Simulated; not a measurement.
# WCu2S4, r2SCAN: a self-consistent calculation at fixed positions

Program: an electronic-structure code (development build), plane waves with its own PAW datasets. The cell is strained, with displaced atoms. It was generated, and needn't be a real material.

## Input

Lengths are in Å, energies in eV and positions fractional. Keys for the starting density, mixing and convergence are left out.

```yaml
crystal:
  lattice:
    - [-0.024921, 5.422135, 0.011812]
    - [5.24614, -0.024921, 0.069184]
    - [2.546634, 2.687684, -4.822981]
  atoms:
    - { symbol: W, position: [0.976076, 0.986153, 0.993451] }
    - { symbol: Cu, position: [0.973803, 0.455769, 0.007817] }
    - { symbol: Cu, position: [0.531073, 0.05585, 0.984547] }
    - { symbol: S, position: [0.359413, 0.356692, 0.767201] }
    - { symbol: S, position: [0.6437, 0.183905, 0.212352] }
    - { symbol: S, position: [0.865172, 0.852612, 0.762732] }
    - { symbol: S, position: [0.117071, 0.650878, 0.25667] }
kpoints:
  mp_grid: { grid: [4, 4, 4], shift: [0.0, 0.5, 0.5] }
magnetization:
  spin_polarized: false
scf:
  occupations: { method: cold, width: 0.2933 }
  lower_state_search: "off"
hamiltonian:
  pseudopotentials: { kind: paw }
  xc: r2scan
basis:
  ecutwfc: 500
```

## Result

- Free energy: -27284.2687 eV per cell, -3897.7527 eV per atom (its zero depends on the PAW datasets)
- Energy extrapolated to zero smearing: -27284.2687 eV per cell
- Valence electrons: 76
- k-points at the start of the run: 32
- Spin: not polarised

Electrons near each atom are the smooth valence density's integral over a sphere (radii in Å: W 1.40, Cu 1.40, S 1.32). The spheres may overlap, only waves up to 11 Å⁻¹ are summed, and the values aren't ionic charges.

| Atom | Electrons |
|---|---|
| W 1 | 13.09 |
| Cu 2 | 19.70 |
| Cu 3 | 19.30 |
| S 4 | 5.64 |
| S 5 | 6.23 |
| S 6 | 5.71 |
| S 7 | 5.42 |

Long-wave Fourier components of the smooth valence density, as the integral over the cell of the density times exp(-iG·r), in electrons:

| h k l | d, Å | Re | Im |
|---|---|---|---|
| 0 0 1 | 4.862 | 46.0 | 1.30 |
| 1 0 0 | 4.745 | 11.1 | 7.97 |
| 1 0 1 | 4.726 | 9.90 | 5.91 |
| 0 1 0 | 4.668 | 9.11 | -9.89 |
| 0 1 1 | 4.566 | 10.1 | -7.12 |
| 1 -1 0 | 3.788 | -22.2 | -2.04 |
| 1 1 1 | 3.752 | -20.3 | 1.09 |
| 1 -1 1 | 3.011 | -22.2 | 9.70 |
| 1 1 0 | 3.003 | -18.0 | 13.1 |
| 1 -1 -1 | 2.965 | -20.8 | -9.93 |
| 1 1 2 | 2.939 | -20.8 | -7.75 |
| 0 1 -1 | 2.790 | 6.52 | -11.4 |
| 1 0 -1 | 2.788 | 6.22 | 8.53 |
| 1 0 2 | 2.776 | 6.88 | 3.25 |

This state isn't known to be the ground state.
